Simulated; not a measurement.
# Na3Mg2Cd2, r2SCAN: a self-consistent calculation at fixed positions

Program: an electronic-structure code (development build), plane waves with its own PAW datasets. The cell is a crystal's, with a point defect. It was generated, and needn't be a real material.

## Input

Lengths are in Å, energies in eV and positions fractional. Keys for the starting density, mixing and convergence are left out.

```yaml
crystal:
  lattice:
    - [4.937108, 0.025237, -0.004127]
    - [-2.446698, 4.249434, 0.006177]
    - [-0.008215, 0.009453, 9.794722]
  atoms:
    - { symbol: Na, position: [0.679526, 0.305409, 0.087379] }
    - { symbol: Na, position: [0.397143, 0.64942, 0.913676] }
    - { symbol: Na, position: [0.701679, 0.31931, 0.383669] }
    - { symbol: Mg, position: [0.952245, 0.892257, 0.261957] }
    - { symbol: Mg, position: [0.023424, 0.022449, 0.766591] }
    - { symbol: Cd, position: [0.345452, 0.67367, 0.265846] }
    - { symbol: Cd, position: [0.677215, 0.32802, 0.711948] }
kpoints:
  mp_grid: { grid: [4, 4, 2], shift: [0.0, 0.0, 0.5] }
magnetization:
  spin_polarized: false
scf:
  occupations: { method: fermi_dirac }
  lower_state_search: "off"
hamiltonian:
  pseudopotentials: { kind: paw }
  xc: r2scan
basis:
  ecutwfc: 500
```

## Result

- Free energy: -24853.3051 eV per cell, -3550.4722 eV per atom (its zero depends on the PAW datasets)
- Energy extrapolated to zero smearing: -24853.2434 eV per cell
- Valence electrons: 87
- k-points at the start of the run: 16
- Spin: not polarised

Electrons near each atom are the smooth valence density's integral over a sphere (radii in Å: Na 1.40, Mg 1.40, Cd 1.40). The spheres may overlap, only waves up to 11 Å⁻¹ are summed, and the values aren't ionic charges.

| Atom | Electrons |
|---|---|
| Na 1 | 8.28 |
| Na 2 | 8.28 |
| Na 3 | 8.35 |
| Mg 4 | 8.97 |
| Mg 5 | 8.83 |
| Cd 6 | 18.84 |
| Cd 7 | 18.72 |

Long-wave Fourier components of the smooth valence density, as its integral over the cell times exp(-iG·r), in electrons:

| h k l | d, Å | Re | Im |
|---|---|---|---|
| 0 0 1 | 9.795 | 2.12 | -6.25 |
| 0 0 2 | 4.897 | -40.5 | 6.18 |
| 1 0 0 | 4.291 | -12.0 | 11.7 |
| 0 1 0 | 4.262 | -10.9 | -3.63 |
| 1 -1 0 | 4.253 | -12.4 | -4.69 |
| 1 0 -1 | 3.931 | 9.39 | -7.98 |
| 1 0 1 | 3.930 | -15.8 | -3.23 |
| 0 1 1 | 3.911 | 21.5 | 8.22 |
| 0 1 -1 | 3.905 | -22.8 | 2.69 |
| 1 -1 -1 | 3.905 | -10.6 | 2.03 |
| 1 -1 1 | 3.898 | 16.1 | 12.5 |
| 0 0 3 | 3.265 | 15.9 | -2.47 |
| 1 0 -2 | 3.228 | -15.2 | 1.00 |
| 1 0 2 | 3.227 | 5.99 | 0.21 |

This state isn't known to be the ground state.
